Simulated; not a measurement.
# P2Fe2K2, PBE: a self-consistent calculation at fixed positions

Program: an electronic-structure code (development build), plane waves with its own PAW datasets. The cell is a known structure type with other elements put in, then strained and with its atoms displaced. It was generated, and needn't be a real material.

## Input

Lengths are in Å, energies in eV and positions fractional. Keys for the starting density, mixing and convergence are left out.

```yaml
crystal:
  lattice:
    - [1.984147, 3.782335, 0.008274]
    - [-1.815855, 3.685171, 0.039266]
    - [-0.076836, 0.068049, 10.079875]
  atoms:
    - { symbol: P, position: [0.295267, 0.374535, 0.247034] }
    - { symbol: P, position: [0.708802, 0.664789, 0.752303] }
    - { symbol: Fe, position: [0.361757, 0.345241, 0.755924] }
    - { symbol: Fe, position: [0.683923, 0.651812, 0.2474] }
    - { symbol: K, position: [0.043918, 0.91761, 0.00293] }
    - { symbol: K, position: [0.998963, 0.998853, 0.508374] }
kpoints:
  mp_grid: { grid: [5, 5, 2], shift: [0.0, 0.0, 0.5] }
magnetization:
  spin_polarized: false
scf:
  occupations: { method: fermi_dirac, width: 0.0194 }
  lower_state_search: "off"
hamiltonian:
  pseudopotentials: { kind: paw }
  xc: pbe
basis:
  ecutwfc: 420
```

## Result

- Free energy: -13546.6389 eV per cell, -2257.7732 eV per atom (its zero depends on the PAW datasets)
- Energy extrapolated to zero smearing: -13546.6355 eV per cell
- Valence electrons: 60
- k-points at the start of the run: 25
- Spin: not polarised

Electrons near each atom are the smooth valence density's integral over a sphere (radii in Å: P 1.39, Fe 1.40, K 1.40). The spheres may overlap, only waves up to 11 Å⁻¹ are summed, and the values aren't ionic charges.

| Atom | Electrons |
|---|---|
| P 1 | 4.59 |
| P 2 | 4.55 |
| Fe 3 | 15.61 |
| Fe 4 | 15.62 |
| K 5 | 7.89 |
| K 6 | 7.86 |

Long-wave Fourier components of the smooth valence density, as its integral over the cell times exp(-iG·r), in electrons:

| h k l | d, Å | Re | Im |
|---|---|---|---|
| 0 0 1 | 10.078 | 0.99 | 0.28 |
| 0 0 2 | 5.039 | -21.2 | -0.45 |
| 1 1 0 | 3.730 | -1.39 | 3.31 |
| 1 1 1 | 3.514 | -19.2 | 4.31 |
| 1 1 -1 | 3.483 | 18.3 | -1.16 |
| 1 0 0 | 3.451 | -2.96 | 0.39 |
| 0 0 3 | 3.359 | -2.08 | 0.62 |
| 0 1 0 | 3.320 | -6.10 | 2.95 |
| 1 0 -1 | 3.274 | -16.7 | 1.03 |
| 1 0 1 | 3.257 | 15.5 | -4.38 |
| 0 1 1 | 3.172 | 15.3 | 3.19 |
| 0 1 -1 | 3.134 | -17.4 | 1.58 |
| 1 1 2 | 3.018 | 20.1 | -0.97 |
| 1 1 -2 | 2.979 | 21.8 | 0.53 |

This state isn't known to be the ground state.
